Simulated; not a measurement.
# C4B4Dy2, r2SCAN: a self-consistent calculation at fixed positions

Program: an electronic-structure code (development build), plane waves with its own PAW datasets. The cell matches entry 1522266 of the Crystallography Open Database, at 1.007 times its volume per atom.

## Input

Lengths are in Å, energies in eV and positions fractional. Keys for the starting density, mixing and convergence are left out.

```yaml
crystal:
  lattice:
    - [5.3541789, 0.0, 0.0]
    - [0.0, 5.3541789, 0.0]
    - [0.0, 0.0, 3.55007519]
  atoms:
    - { symbol: C, position: [0.163, 0.663, 0.5] }
    - { symbol: C, position: [0.337, 0.163, 0.5] }
    - { symbol: C, position: [0.837, 0.337, 0.5] }
    - { symbol: C, position: [0.663, 0.837, 0.5] }
    - { symbol: B, position: [0.364, 0.864, 0.5] }
    - { symbol: B, position: [0.136, 0.364, 0.5] }
    - { symbol: B, position: [0.636, 0.136, 0.5] }
    - { symbol: B, position: [0.864, 0.636, 0.5] }
    - { symbol: Dy, position: [0.0, 0.0, 0.0] }
    - { symbol: Dy, position: [0.5, 0.5, 0.0] }
kpoints:
  mp_grid: { grid: [4, 4, 5], shift: [0.0, 0.0, 0.0] }
magnetization:
  spin_polarized: true
scf:
  occupations: { method: fermi_dirac }
hamiltonian:
  pseudopotentials: { kind: paw }
  xc: r2scan
basis:
  ecutwfc: 500
```

## Result

- Free energy: -22874.7883 eV per cell, -2287.4788 eV per atom (its zero depends on the PAW datasets)
- Energy extrapolated to zero smearing: -22874.7283 eV per cell
- Valence electrons: 68
- k-points at the start of the run: 42 (the crystal's symmetry wasn't imposed)
- Spin: collinear
- Total spin moment of the cell: about 9.6 μB

Electrons near each atom are the smooth valence density's integral over a sphere (radii in Å: C 1.06, B 1.15, Dy 1.40). The spheres may overlap, only waves up to 11 Å⁻¹ are summed, and the values aren't ionic charges. The spin moments are the program's own, from other spheres that don't overlap.

| Atom | Electrons | Spin moment, μB |
|---|---|---|
| C 1 | 4.35 | 0.00 |
| C 2 | 4.35 | 0.00 |
| C 3 | 4.35 | 0.00 |
| C 4 | 4.35 | 0.00 |
| B 5 | 3.82 | 0.00 |
| B 6 | 3.82 | 0.00 |
| B 7 | 3.82 | 0.00 |
| B 8 | 3.82 | 0.00 |
| Dy 9 | 17.90 | 4.74 |
| Dy 10 | 17.90 | 4.74 |

Long-wave Fourier components of the smooth valence density, as its integral over the cell times exp(-iG·r), in electrons:

| h k l | d, Å | Re | Im |
|---|---|---|---|
| 1 1 0 | 3.786 | 22.7 | 0.00 |
| 1 -1 0 | 3.786 | 22.7 | 0.00 |
| 0 0 1 | 3.550 | 10.0 | 0.00 |
| 0 2 0 | 2.677 | 18.2 | 0.00 |
| 2 0 0 | 2.677 | 18.2 | 0.00 |
| 1 1 1 | 2.590 | 26.5 | 0.00 |
| 1 1 -1 | 2.590 | 26.5 | 0.00 |
| 1 -1 1 | 2.590 | 26.5 | 0.00 |
| 1 -1 -1 | 2.590 | 26.5 | 0.00 |
| 1 2 0 | 2.394 | -2.91 | 0.00 |
| 1 -2 0 | 2.394 | 2.91 | 0.00 |
| 2 1 0 | 2.394 | 2.90 | 0.00 |
| 2 -1 0 | 2.394 | -2.90 | 0.00 |
| 0 2 1 | 2.138 | 21.8 | 0.00 |

This state isn't known to be the ground state. An open f shell has many self-consistent states, and a run often ends in a higher one.
